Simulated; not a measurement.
# Li2Nb2O6, LDA: a self-consistent calculation at fixed positions

Program: an electronic-structure code (development build), plane waves with its own PAW datasets. The cell matches entry 2101179 of the Crystallography Open Database, at 1.002 times its volume per atom.

## Input

Lengths are in Å, energies in eV and positions fractional. Keys for the starting density, mixing and convergence are left out.

```yaml
crystal:
  lattice:
    - [2.64665202, 1.52804153, 4.61922782]
    - [-2.64665202, 1.52804153, 4.61922782]
    - [0.0, -3.05609306, 4.61922782]
  atoms:
    - { symbol: Li, position: [0.25, 0.25, 0.25] }
    - { symbol: Li, position: [0.75, 0.75, 0.75] }
    - { symbol: Nb, position: [0.0, 0.0, 0.0] }
    - { symbol: Nb, position: [0.5, 0.5, 0.5] }
    - { symbol: O, position: [0.1435, 0.3564, 0.75] }
    - { symbol: O, position: [0.75, 0.1435, 0.3564] }
    - { symbol: O, position: [0.3564, 0.75, 0.1435] }
    - { symbol: O, position: [0.8565, 0.6436, 0.25] }
    - { symbol: O, position: [0.25, 0.8565, 0.6436] }
    - { symbol: O, position: [0.6436, 0.25, 0.8565] }
kpoints:
  mp_grid: { grid: [4, 4, 4], shift: [0.0, 0.0, 0.0] }
magnetization:
  spin_polarized: false
scf:
  occupations: { method: fermi_dirac }
  lower_state_search: "off"
hamiltonian:
  pseudopotentials: { kind: paw }
  xc: lda
basis:
  ecutwfc: 420
```

## Result

- Free energy: -12630.8168 eV per cell, -1263.0817 eV per atom (its zero depends on the PAW datasets)
- Energy extrapolated to zero smearing: -12630.8168 eV per cell
- Valence electrons: 68
- k-points at the start of the run: 14
- Spin: not polarised

Electrons near each atom are the smooth valence density's integral over a sphere (radii in Å: Li 1.40, Nb 1.40, O 0.95). The spheres may overlap, only waves up to 11 Å⁻¹ are summed, and the values aren't ionic charges.

| Atom | Electrons |
|---|---|
| Li 1 | 2.89 |
| Li 2 | 2.89 |
| Nb 3 | 11.95 |
| Nb 4 | 11.94 |
| O 5 | 5.72 |
| O 6 | 5.72 |
| O 7 | 5.72 |
| O 8 | 5.72 |
| O 9 | 5.72 |
| O 10 | 5.72 |

Long-wave Fourier components of the smooth valence density, as its integral over the cell times exp(-iG·r), in electrons:

| h k l | d, Å | Re | Im |
|---|---|---|---|
| 1 1 1 | 4.619 | 0.02 | 0.00 |
| 0 1 1 | 3.823 | 18.0 | 0.00 |
| 1 0 1 | 3.823 | 18.0 | 0.00 |
| 1 1 0 | 3.823 | 18.0 | 0.00 |
| 1 1 2 | 2.764 | 10.7 | 0.00 |
| 1 2 1 | 2.764 | 10.7 | 0.00 |
| 2 1 1 | 2.764 | 10.7 | 0.00 |
| 0 1 -1 | 2.647 | 3.86 | 0.00 |
| 1 -1 0 | 2.647 | 3.86 | 0.00 |
| 1 0 -1 | 2.647 | 3.86 | 0.00 |
| 2 2 2 | 2.310 | -15.4 | 0.00 |
| 0 2 1 | 2.296 | -15.9 | 0.00 |
| 2 0 1 | 2.296 | 15.8 | 0.00 |
| 0 1 2 | 2.296 | 15.8 | 0.00 |

This state isn't known to be the ground state.
